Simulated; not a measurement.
# H4Cd2, PBE: a self-consistent calculation at fixed positions

Program: an electronic-structure code (development build), plane waves with its own PAW datasets. The cell is a known structure type with other elements put in, then strained and with its atoms displaced. It was generated, and needn't be a real material.

## Input

Lengths are in Å, energies in eV and positions fractional. Keys for the starting density, mixing and convergence are left out.

```yaml
crystal:
  lattice:
    - [4.917864, -0.025055, 0.036553]
    - [-0.025055, 4.992695, 0.044545]
    - [0.024444, 0.029788, 3.265443]
  atoms:
    - { symbol: H, position: [0.326495, 0.326636, 0.035561] }
    - { symbol: H, position: [0.164885, 0.749805, 0.485189] }
    - { symbol: H, position: [0.760078, 0.659572, 0.020471] }
    - { symbol: H, position: [0.819523, 0.143562, 0.497339] }
    - { symbol: Cd, position: [0.004299, 0.037737, 0.971776] }
    - { symbol: Cd, position: [0.524391, 0.527841, 0.468056] }
kpoints:
  mp_grid: { grid: [4, 4, 6], shift: [0.5, 0.0, 0.0] }
magnetization:
  spin_polarized: false
scf:
  occupations: { method: fermi_dirac }
  lower_state_search: "off"
hamiltonian:
  pseudopotentials: { kind: paw }
  xc: pbe
basis:
  ecutwfc: 420
```

## Result

- Free energy: -16570.0935 eV per cell, -2761.6822 eV per atom (its zero depends on the PAW datasets)
- Energy extrapolated to zero smearing: -16570.0933 eV per cell
- Valence electrons: 44
- k-points at the start of the run: 48
- Spin: not polarised

Electrons near each atom are the smooth valence density's integral over a sphere (radii in Å: H 0.66, Cd 1.40). The spheres may overlap, only waves up to 11 Å⁻¹ are summed, and the values aren't ionic charges.

| Atom | Electrons |
|---|---|
| H 1 | 0.61 |
| H 2 | 0.59 |
| H 3 | 0.61 |
| H 4 | 0.64 |
| Cd 5 | 18.63 |
| Cd 6 | 18.62 |

Long-wave Fourier components of the smooth valence density, as its integral over the cell times exp(-iG·r), in electrons:

| h k l | d, Å | Re | Im |
|---|---|---|---|
| 0 1 0 | 4.992 | -0.58 | -0.86 |
| 1 0 0 | 4.917 | 0.68 | 2.21 |
| 1 -1 0 | 3.521 | 29.5 | 3.28 |
| 1 1 0 | 3.485 | 28.3 | -7.71 |
| 0 0 1 | 3.265 | 0.04 | -0.69 |
| 0 1 1 | 2.755 | 24.2 | -0.47 |
| 1 0 1 | 2.739 | 24.0 | 2.60 |
| 0 1 -1 | 2.710 | 22.0 | -9.91 |
| 1 0 -1 | 2.701 | 23.1 | -6.83 |
| 0 2 0 | 2.496 | 20.0 | -10.0 |
| 2 0 0 | 2.459 | 20.9 | -3.58 |
| 1 1 1 | 2.411 | -1.78 | 0.35 |
| 1 -1 -1 | 2.397 | 2.04 | 1.96 |
| 1 -1 1 | 2.392 | 1.15 | 1.03 |

This state isn't known to be the ground state.
